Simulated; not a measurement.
# CuBr, CAM-B3LYP: a self-consistent calculation at fixed positions

Program: an electronic-structure code (development build), plane waves with its own PAW datasets. The cell is a known structure type with other elements put in, at an estimated volume. It was generated, and needn't be a real material.

## Input

Lengths are in Å, energies in eV and positions fractional. Keys for the starting density, mixing and convergence are left out.

```yaml
crystal:
  lattice:
    - [0.0, 2.816179, 2.816179]
    - [2.816179, 0.0, 2.816179]
    - [2.816179, 2.816179, 0.0]
  atoms:
    - { symbol: Cu, position: [0.0, 0.0, 0.0] }
    - { symbol: Br, position: [0.25, 0.25, 0.25] }
kpoints:
  mp_grid: { grid: [3, 3, 3], shift: [0, 0, 0] }
magnetization:
  spin_polarized: false
scf:
  occupations: { method: fermi_dirac }
hamiltonian:
  pseudopotentials: { kind: paw }
  xc: cam_b3lyp
basis:
  ecutwfc: 420
```

## Result

The hybrid ran on the mesh above. Its free energy and density were then corrected to a 6×6×6 mesh, by adding the change that a BLYP run showed between the two meshes.

- Free energy: -9431.9677 eV per cell, -4715.9838 eV per atom (its zero depends on the PAW datasets)
- Valence electrons: 26
- k-points at the start of the run: 4
- Spin: not polarised

Electrons near each atom are the smooth valence density's integral over a sphere (radii in Å: Cu 1.40, Br 1.40). The spheres may overlap, only waves up to 11 Å⁻¹ are summed, and the values aren't ionic charges.

| Atom | Electrons |
|---|---|
| Cu 1 | 18.47 |
| Br 2 | 6.28 |

Long-wave Fourier components of the smooth valence density, as its integral over the cell times exp(-iG·r), in electrons:

| h k l | d, Å | Re | Im |
|---|---|---|---|
| 0 0 1 | 3.252 | 15.1 | -3.28 |
| 0 1 0 | 3.252 | 15.1 | -3.28 |
| 1 0 0 | 3.252 | 15.1 | -3.28 |
| 1 1 1 | 3.252 | 15.1 | 3.28 |
| 0 1 1 | 2.816 | 11.7 | 0.00 |
| 1 0 1 | 2.816 | 11.7 | 0.00 |
| 1 1 0 | 2.816 | 11.7 | 0.00 |
| 0 1 -1 | 1.991 | 12.2 | 0.00 |
| 1 0 -1 | 1.991 | 12.2 | 0.00 |
| 1 1 2 | 1.991 | 12.2 | 0.00 |
| 1 2 1 | 1.991 | 12.2 | 0.00 |
| 1 -1 0 | 1.991 | 12.2 | 0.00 |
| 2 1 1 | 1.991 | 12.2 | 0.00 |
| 0 1 2 | 1.698 | 9.97 | 0.15 |

This state isn't known to be the ground state.
